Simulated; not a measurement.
# PdHf2, r2SCAN: a self-consistent calculation at fixed positions

Program: an electronic-structure code (development build), plane waves with its own PAW datasets. The cell matches entry 1522586 of the Crystallography Open Database, at 1.030 times its volume per atom.

## Input

Lengths are in Å, energies in eV and positions fractional. Keys for the starting density, mixing and convergence are left out.

```yaml
crystal:
  lattice:
    - [0.0, 3.28345, 0.0]
    - [3.28345, 0.0, 0.0]
    - [1.641725, 1.641725, -5.585703]
  atoms:
    - { symbol: Pd, position: [0.0, 0.0, 0.0] }
    - { symbol: Hf, position: [0.33, 0.33, 0.34] }
    - { symbol: Hf, position: [0.67, 0.67, 0.66] }
kpoints:
  mp_grid: { grid: [6, 6, 3], shift: [0.0, 0.0, 0.0] }
magnetization:
  spin_polarized: false
scf:
  occupations: { method: fermi_dirac }
  lower_state_search: "off"
hamiltonian:
  pseudopotentials: { kind: paw }
  xc: r2scan
basis:
  ecutwfc: 500
```

## Result

- Free energy: -38453.0837 eV per cell, -12817.6946 eV per atom (its zero depends on the PAW datasets)
- Energy extrapolated to zero smearing: -38453.0535 eV per cell
- Valence electrons: 70
- k-points at the start of the run: 34
- Spin: not polarised

Electrons near each atom are the smooth valence density's integral over a sphere (radii in Å: Pd 1.40, Hf 1.40). The spheres may overlap, only waves up to 11 Å⁻¹ are summed, and the values aren't ionic charges.

| Atom | Electrons |
|---|---|
| Pd 1 | 17.28 |
| Hf 2 | 24.00 |
| Hf 3 | 24.00 |

Long-wave Fourier components of the smooth valence density, as its integral over the cell times exp(-iG·r), in electrons:

| h k l | d, Å | Re | Im |
|---|---|---|---|
| 0 0 1 | 5.586 | -8.70 | 0.00 |
| 0 1 0 | 3.150 | -5.09 | 0.00 |
| 0 1 1 | 3.150 | -5.09 | 0.00 |
| 1 0 0 | 3.150 | -5.09 | 0.00 |
| 1 0 1 | 3.150 | -5.09 | 0.00 |
| 0 0 2 | 2.793 | -2.96 | 0.00 |
| 0 1 2 | 2.463 | 39.5 | 0.00 |
| 0 1 -1 | 2.463 | 39.5 | 0.00 |
| 1 0 2 | 2.463 | 39.5 | 0.00 |
| 1 0 -1 | 2.463 | 39.5 | 0.00 |
| 1 1 1 | 2.322 | 37.3 | 0.00 |
| 1 -1 0 | 2.322 | 37.3 | 0.00 |
| 1 1 0 | 2.144 | -5.83 | 0.00 |
| 1 1 2 | 2.144 | -5.83 | 0.00 |

This state isn't known to be the ground state.
